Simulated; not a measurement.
# Ba4O12Tb2Sb2, a composed functional: a self-consistent calculation at fixed positions

Program: an electronic-structure code (development build), plane waves with its own PAW datasets. The cell is disordered. It was generated, and needn't be a real material.

## Input

Lengths are in Å, energies in eV and positions fractional. Keys for the starting density, mixing and convergence are left out.

```yaml
crystal:
  lattice:
    - [6.517195, 0.083615, -0.557881]
    - [-0.326636, 6.740036, -0.241217]
    - [-0.836457, -0.108054, 6.98721]
  atoms:
    - { symbol: Ba, position: [0.642651, 0.533699, 0.835993] }
    - { symbol: Ba, position: [0.456131, 0.143379, 0.053845] }
    - { symbol: Ba, position: [0.556509, 0.826236, 0.422549] }
    - { symbol: Ba, position: [0.993459, 0.362978, 0.22421] }
    - { symbol: O, position: [0.245966, 0.636085, 0.155439] }
    - { symbol: O, position: [0.746525, 0.649168, 0.191083] }
    - { symbol: O, position: [0.338724, 0.217894, 0.543461] }
    - { symbol: O, position: [0.265445, 0.464312, 0.984253] }
    - { symbol: O, position: [0.949525, 0.69707, 0.723312] }
    - { symbol: O, position: [0.486424, 0.915052, 0.759654] }
    - { symbol: O, position: [0.560739, 0.484903, 0.223326] }
    - { symbol: O, position: [0.64994, 0.413971, 0.448699] }
    - { symbol: O, position: [0.841579, 0.096949, 0.454341] }
    - { symbol: O, position: [0.972826, 0.520141, 0.555931] }
    - { symbol: O, position: [0.166462, 0.927972, 0.834919] }
    - { symbol: O, position: [0.287669, 0.413824, 0.67041] }
    - { symbol: Tb, position: [0.01187, 0.243796, 0.765967], spin: 6.0 }
    - { symbol: Tb, position: [0.044931, 0.881971, 0.287854], spin: 6.0 }
    - { symbol: Sb, position: [0.798694, 0.943967, 0.91374] }
    - { symbol: Sb, position: [0.23738, 0.712088, 0.641494] }
kpoints:
  mp_grid: { grid: [3, 3, 3], shift: [0.5, 0.5, 0.0] }
magnetization:
  spin_polarized: true
scf:
  occupations: { method: cold, width: 0.0241 }
hamiltonian:
  pseudopotentials: { kind: paw }
  xc:
    exchange: { pbe: { weight: 1.0, kappa: 0.644, mu: 0.1838 } }
    correlation: lda
basis:
  ecutwfc: 420
```

## Result

- Free energy: -63705.1326 eV per cell, -3185.2566 eV per atom (its zero depends on the PAW datasets)
- Energy extrapolated to zero smearing: -63705.1330 eV per cell
- Valence electrons: 180
- k-points at the start of the run: 14
- Spin: collinear
- Total spin moment of the cell: about 10.1 μB

Electrons near each atom are the smooth valence density's integral over a sphere (radii in Å: Ba 1.40, O 0.95, Tb 1.40, Sb 1.40). The spheres may overlap, only waves up to 11 Å⁻¹ are summed, and the values aren't ionic charges. The spin moments are the program's own, from other spheres that don't overlap.

| Atom | Electrons | Spin moment, μB |
|---|---|---|
| Ba 1 | 7.61 | -0.01 |
| Ba 2 | 7.55 | -0.02 |
| Ba 3 | 7.55 | -0.01 |
| Ba 4 | 7.51 | -0.01 |
| O 5 | 5.55 | -0.07 |
| O 6 | 5.64 | -0.07 |
| O 7 | 5.45 | -0.13 |
| O 8 | 5.56 | -0.10 |
| O 9 | 5.62 | -0.01 |
| O 10 | 5.73 | -0.04 |
| O 11 | 5.50 | -0.14 |
| O 12 | 5.43 | -0.04 |
| O 13 | 5.61 | 0.01 |
| O 14 | 5.67 | 0.00 |
| O 15 | 5.67 | -0.07 |
| O 16 | 5.69 | -0.05 |
| Tb 17 | 16.91 | 5.62 |
| Tb 18 | 16.94 | 5.51 |
| Sb 19 | 13.47 | -0.01 |
| Sb 20 | 13.65 | -0.03 |

Long-wave Fourier components of the smooth valence density, as its integral over the cell times exp(-iG·r), in electrons:

| h k l | d, Å | Re | Im |
|---|---|---|---|
| 0 0 1 | 6.881 | -3.90 | 16.5 |
| 0 1 0 | 6.739 | -1.48 | 12.3 |
| 1 0 0 | 6.399 | 23.6 | -6.56 |
| 1 0 -1 | 5.254 | -14.5 | 0.68 |
| 0 1 -1 | 4.947 | -2.17 | -4.75 |
| 1 -1 0 | 4.742 | 7.59 | 7.67 |
| 0 1 1 | 4.693 | 14.3 | -0.28 |
| 1 1 0 | 4.545 | 11.9 | 5.45 |
| 1 0 1 | 4.270 | 7.72 | 10.7 |
| 1 1 -1 | 4.154 | -11.6 | 18.4 |
| 1 -1 -1 | 4.133 | 33.0 | 15.6 |
| 1 -1 1 | 3.711 | -9.09 | -2.25 |
| 1 1 1 | 3.511 | 0.53 | -5.72 |
| 0 0 2 | 3.441 | -24.7 | 1.91 |

This state isn't known to be the ground state. An open f shell has many self-consistent states, and a run often ends in a higher one.
